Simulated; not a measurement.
# F11WY2Ag, revPBE: a self-consistent calculation at fixed positions

Program: an electronic-structure code (development build), plane waves with its own PAW datasets. The cell is a known structure type with other elements put in, at an estimated volume. It was generated, and needn't be a real material.

## Input

Lengths are in Å, energies in eV and positions fractional. Keys for the starting density, mixing and convergence are left out.

```yaml
crystal:
  lattice:
    - [8.061466, 0.0, 0.0]
    - [-0.678365, 5.845053, 0.0]
    - [-2.214359, -1.9449, 5.249853]
  atoms:
    - { symbol: F, position: [0.3462, 0.7313, 0.6012] }
    - { symbol: F, position: [0.6538, 0.2687, 0.3988] }
    - { symbol: F, position: [0.0108, 0.3366, 0.3448] }
    - { symbol: F, position: [0.9892, 0.6634, 0.6552] }
    - { symbol: W, position: [0.0, 0.0, 0.0] }
    - { symbol: F, position: [0.5, 0.5, 0.0] }
    - { symbol: F, position: [0.3136, 0.222, 0.519] }
    - { symbol: F, position: [0.6864, 0.778, 0.481] }
    - { symbol: "Y", position: [0.2311, 0.5042, 0.7359] }
    - { symbol: "Y", position: [0.7689, 0.4958, 0.2641] }
    - { symbol: F, position: [0.1106, 0.2627, 0.8416] }
    - { symbol: F, position: [0.8894, 0.7373, 0.1584] }
    - { symbol: F, position: [0.7144, 0.204, 0.9431] }
    - { symbol: F, position: [0.2856, 0.796, 0.0569] }
    - { symbol: Ag, position: [0.5, 0.0, 0.5] }
kpoints:
  mp_grid: { grid: [3, 4, 4], shift: [0.5, 0.0, 0.5] }
magnetization:
  spin_polarized: false
scf:
  occupations: { method: fermi_dirac }
  lower_state_search: "off"
hamiltonian:
  pseudopotentials: { kind: paw }
  xc: revpbe
total_charge: 1
basis:
  ecutwfc: 420
```

## Result

- Free energy: -34616.1468 eV per cell, -2307.7431 eV per atom (its zero depends on the PAW datasets)
- Energy extrapolated to zero smearing: -34615.8900 eV per cell
- Valence electrons: 131
- k-points at the start of the run: 24
- Spin: not polarised

Electrons near each atom are the smooth valence density's integral over a sphere (radii in Å: F 0.96, W 1.40, Y 1.40, Ag 1.40). The spheres may overlap, only waves up to 11 Å⁻¹ are summed, and the values aren't ionic charges.

| Atom | Electrons |
|---|---|
| F 1 | 6.70 |
| F 2 | 6.70 |
| F 3 | 6.72 |
| F 4 | 6.72 |
| W 5 | 11.31 |
| F 6 | 6.74 |
| F 7 | 6.67 |
| F 8 | 6.67 |
| Y 9 | 9.39 |
| Y 10 | 9.39 |
| F 11 | 6.70 |
| F 12 | 6.70 |
| F 13 | 6.67 |
| F 14 | 6.67 |
| Ag 15 | 17.71 |

Long-wave Fourier components of the smooth valence density, as its integral over the cell times exp(-iG·r), in electrons:

| h k l | d, Å | Re | Im |
|---|---|---|---|
| 1 0 0 | 7.270 | -2.43 | 0.00 |
| 1 0 -1 | 5.485 | 0.72 | 0.00 |
| 0 1 0 | 5.481 | 0.57 | 0.00 |
| 0 0 1 | 5.250 | -12.0 | 0.00 |
| 1 -1 0 | 5.002 | -11.7 | 0.00 |
| 0 1 -1 | 4.692 | -4.61 | 0.00 |
| 1 1 -1 | 4.279 | 57.5 | 0.00 |
| 1 1 0 | 3.939 | -6.55 | 0.00 |
| 2 0 -1 | 3.834 | -8.00 | 0.00 |
| 1 -1 1 | 3.674 | 5.43 | 0.00 |
| 2 0 0 | 3.635 | 6.66 | 0.00 |
| 1 0 1 | 3.600 | 43.2 | 0.00 |
| 1 -1 -1 | 3.571 | 37.1 | 0.00 |
| 2 -1 0 | 3.440 | 37.5 | 0.00 |

This state isn't known to be the ground state.
